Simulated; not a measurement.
# F6MnKCr, a composed functional: a self-consistent calculation at fixed positions

Program: an electronic-structure code (development build), plane waves with its own PAW datasets. The cell is a crystal's, with a point defect. It was generated, and needn't be a real material.

## Input

Lengths are in Å, energies in eV and positions fractional. Keys for the starting density, mixing and convergence are left out.

```yaml
crystal:
  lattice:
    - [0.047351, 4.054821, 3.996643]
    - [3.916397, 0.039845, 4.004149]
    - [3.745907, 3.891837, 0.210335]
  atoms:
    - { symbol: F, position: [0.78991, 0.22746, 0.210512] }
    - { symbol: F, position: [0.23534, 0.782362, 0.21092] }
    - { symbol: F, position: [0.22364, 0.779393, 0.777875] }
    - { symbol: F, position: [0.771202, 0.212856, 0.792782] }
    - { symbol: F, position: [0.209575, 0.228578, 0.780621] }
    - { symbol: F, position: [0.789059, 0.790099, 0.212142] }
    - { symbol: Mn, position: [0.240674, 0.260597, 0.253129] }
    - { symbol: K, position: [0.48687, 0.495888, 0.516937] }
    - { symbol: Cr, position: [0.985556, 0.010073, 0.00068] }
kpoints:
  mp_grid: { grid: [4, 4, 4], shift: [0.0, 0.0, 0.0] }
magnetization:
  spin_polarized: false
scf:
  occupations: { method: fermi_dirac }
  lower_state_search: "off"
hamiltonian:
  pseudopotentials: { kind: paw }
  xc:
    exchange: { pbe: { weight: 1.0, kappa: 0.846, mu: 0.1082 } }
    correlation: lyp
total_charge: 1
basis:
  ecutwfc: 420
```

## Result

- Free energy: -13501.3462 eV per cell, -1500.1496 eV per atom (its zero depends on the PAW datasets)
- Energy extrapolated to zero smearing: -13501.0081 eV per cell
- Valence electrons: 79
- k-points at the start of the run: 36
- Spin: not polarised

Electrons near each atom are the smooth valence density's integral over a sphere (radii in Å: F 0.96, Mn 1.40, K 1.40, Cr 1.40). The spheres may overlap, only waves up to 11 Å⁻¹ are summed, and the values aren't ionic charges.

| Atom | Electrons |
|---|---|
| F 1 | 6.80 |
| F 2 | 6.69 |
| F 3 | 6.76 |
| F 4 | 6.77 |
| F 5 | 6.76 |
| F 6 | 6.80 |
| Mn 7 | 13.43 |
| K 8 | 8.37 |
| Cr 9 | 17.90 |

Long-wave Fourier components of the smooth valence density, as its integral over the cell times exp(-iG·r), in electrons:

| h k l | d, Å | Re | Im |
|---|---|---|---|
| 1 1 1 | 4.596 | 11.6 | 12.2 |
| 0 1 0 | 4.539 | 10.7 | -13.1 |
| 1 0 0 | 4.518 | 12.2 | -11.9 |
| 0 0 1 | 4.275 | 12.5 | -11.1 |
| 1 0 1 | 3.948 | 18.0 | 0.90 |
| 1 1 0 | 3.886 | 18.2 | 0.78 |
| 0 1 1 | 3.801 | 17.8 | -0.74 |
| 2 1 1 | 2.846 | 14.6 | 1.61 |
| 1 2 1 | 2.800 | 14.4 | 0.16 |
| 1 -1 0 | 2.786 | 13.9 | 4.04 |
| 0 1 -1 | 2.699 | 14.5 | -0.42 |
| 1 1 2 | 2.693 | 14.1 | -0.67 |
| 1 0 -1 | 2.642 | 14.1 | 3.19 |
| 2 0 1 | 2.414 | 2.99 | 10.4 |

This state isn't known to be the ground state.
